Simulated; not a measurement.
# Se6Zr2S, r2SCAN: a self-consistent calculation at fixed positions

Program: an electronic-structure code (development build), plane waves with its own PAW datasets. The cell is a crystal's, with a point defect. It was generated, and needn't be a real material.

## Input

Lengths are in Å, energies in eV and positions fractional. Keys for the starting density, mixing and convergence are left out.

```yaml
crystal:
  lattice:
    - [5.85306, -0.152849, -0.014685]
    - [-0.105897, 3.930744, -0.093235]
    - [-1.355297, -0.198151, 9.775258]
  atoms:
    - { symbol: Se, position: [0.765481, 0.240622, 0.560989] }
    - { symbol: Se, position: [0.244786, 0.732048, 0.453641] }
    - { symbol: Zr, position: [0.290794, 0.257941, 0.65436] }
    - { symbol: Zr, position: [0.709813, 0.751211, 0.345154] }
    - { symbol: Se, position: [0.448733, 0.243671, 0.183626] }
    - { symbol: Se, position: [0.555227, 0.723356, 0.833282] }
    - { symbol: Se, position: [0.869015, 0.25299, 0.159113] }
    - { symbol: Se, position: [0.128698, 0.738778, 0.835488] }
    - { symbol: S, position: [0.8348, 0.297855, 0.844143] }
kpoints:
  mp_grid: { grid: [3, 5, 2], shift: [0.0, 0.0, 0.0] }
magnetization:
  spin_polarized: false
scf:
  occupations: { method: fermi_dirac, width: 0.0249 }
  lower_state_search: "off"
hamiltonian:
  pseudopotentials: { kind: paw }
  xc: r2scan
basis:
  ecutwfc: 500
```

## Result

- Free energy: -42170.5891 eV per cell, -4685.6210 eV per atom (its zero depends on the PAW datasets)
- Energy extrapolated to zero smearing: -42170.5842 eV per cell
- Valence electrons: 126
- k-points at the start of the run: 16
- Spin: not polarised

Electrons near each atom are the smooth valence density's integral over a sphere (radii in Å: Se 1.40, Zr 1.40, S 1.32). The spheres may overlap, only waves up to 11 Å⁻¹ are summed, and the values aren't ionic charges.

| Atom | Electrons |
|---|---|
| Se 1 | 15.05 |
| Se 2 | 15.06 |
| Zr 3 | 9.74 |
| Zr 4 | 9.69 |
| Se 5 | 14.93 |
| Se 6 | 15.06 |
| Se 7 | 14.88 |
| Se 8 | 15.07 |
| S 9 | 5.24 |

Long-wave Fourier components of the smooth valence density, as its integral over the cell times exp(-iG·r), in electrons:

| h k l | d, Å | Re | Im |
|---|---|---|---|
| 0 0 1 | 9.764 | -8.28 | 5.40 |
| 1 0 0 | 5.788 | -7.87 | 4.54 |
| 1 0 -1 | 5.320 | -10.9 | 0.29 |
| 0 0 2 | 4.882 | -14.6 | 3.29 |
| 1 0 1 | 4.696 | 10.6 | 6.53 |
| 1 0 -2 | 4.023 | -0.68 | -1.35 |
| 0 1 0 | 3.923 | -4.84 | -3.65 |
| 0 1 -1 | 3.702 | 18.6 | 1.94 |
| 0 1 1 | 3.582 | -20.7 | -4.53 |
| 1 0 2 | 3.496 | 16.9 | -2.10 |
| 1 -1 0 | 3.341 | -22.2 | 3.12 |
| 0 0 3 | 3.255 | -47.2 | 4.75 |
| 1 -1 -1 | 3.201 | 12.6 | 0.13 |
| 1 1 0 | 3.162 | 22.4 | -0.49 |

This state isn't known to be the ground state.
